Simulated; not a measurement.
# Sb2Au6Se6, r2SCAN: a self-consistent calculation at fixed positions

Program: an electronic-structure code (development build), plane waves with its own PAW datasets. The cell is a known structure type with other elements put in, then strained and with its atoms displaced. It was generated, and needn't be a real material.

## Input

Lengths are in Å, energies in eV and positions fractional. Keys for the starting density, mixing and convergence are left out.

```yaml
crystal:
  lattice:
    - [5.802836, 3.3911, 2.91024]
    - [-5.794903, 3.341523, 2.950275]
    - [-0.038969, -6.631697, 2.817507]
  atoms:
    - { symbol: Sb, position: [0.991716, 0.981048, 0.003928] }
    - { symbol: Sb, position: [0.494422, 0.502034, 0.499996] }
    - { symbol: Au, position: [0.482099, 0.29419, 0.914942] }
    - { symbol: Au, position: [0.919205, 0.462552, 0.273247] }
    - { symbol: Au, position: [0.281656, 0.917985, 0.477527] }
    - { symbol: Au, position: [0.429189, 0.779638, 0.976345] }
    - { symbol: Au, position: [0.775607, 0.974979, 0.429361] }
    - { symbol: Au, position: [0.970006, 0.428025, 0.799157] }
    - { symbol: Se, position: [0.569873, 0.23497, 0.267216] }
    - { symbol: Se, position: [0.248963, 0.584522, 0.237397] }
    - { symbol: Se, position: [0.244868, 0.274268, 0.582864] }
    - { symbol: Se, position: [0.759761, 0.740754, 0.078159] }
    - { symbol: Se, position: [0.735862, 0.085444, 0.773052] }
    - { symbol: Se, position: [0.085633, 0.784774, 0.748054] }
kpoints:
  mp_grid: { grid: [3, 3, 3], shift: [0.0, 0.5, 0.0] }
magnetization:
  spin_polarized: false
scf:
  occupations: { method: methfessel_paxton, width: 0.071 }
  lower_state_search: "off"
hamiltonian:
  pseudopotentials: { kind: paw }
  xc: r2scan
basis:
  ecutwfc: 500
```

## Result

- Free energy: -124847.1843 eV per cell, -8917.6560 eV per atom (its zero depends on the PAW datasets)
- Energy extrapolated to zero smearing: -124847.1843 eV per cell
- Valence electrons: 240
- k-points at the start of the run: 14
- Spin: not polarised

Electrons near each atom are the smooth valence density's integral over a sphere (radii in Å: Sb 1.40, Au 1.40, Se 1.40). The spheres may overlap, only waves up to 11 Å⁻¹ are summed, and the values aren't ionic charges.

| Atom | Electrons |
|---|---|
| Sb 1 | 13.26 |
| Sb 2 | 13.16 |
| Au 3 | 17.82 |
| Au 4 | 17.81 |
| Au 5 | 17.80 |
| Au 6 | 17.83 |
| Au 7 | 17.79 |
| Au 8 | 17.75 |
| Se 9 | 15.07 |
| Se 10 | 15.17 |
| Se 11 | 15.16 |
| Se 12 | 15.24 |
| Se 13 | 15.11 |
| Se 14 | 15.12 |

Long-wave Fourier components of the smooth valence density, as its integral over the cell times exp(-iG·r), in electrons:

| h k l | d, Å | Re | Im |
|---|---|---|---|
| 0 1 0 | 6.610 | -0.41 | 1.47 |
| 1 0 0 | 6.590 | -1.82 | 1.21 |
| 0 0 1 | 6.479 | 3.63 | 0.88 |
| 1 0 -1 | 5.800 | -9.26 | 5.62 |
| 1 -1 0 | 5.799 | -15.1 | -0.20 |
| 0 1 -1 | 5.756 | -16.3 | 1.35 |
| 1 1 -1 | 4.374 | 0.35 | -4.53 |
| 1 -1 -1 | 4.345 | -3.23 | -3.84 |
| 1 -1 1 | 4.297 | 0.81 | 2.26 |
| 1 1 0 | 4.013 | 9.19 | 29.6 |
| 0 1 1 | 3.976 | 4.68 | 29.5 |
| 1 0 1 | 3.954 | 9.78 | 28.3 |
| 2 0 -1 | 3.499 | 31.4 | -10.7 |
| 1 -2 0 | 3.487 | 27.3 | 7.21 |

This state isn't known to be the ground state.
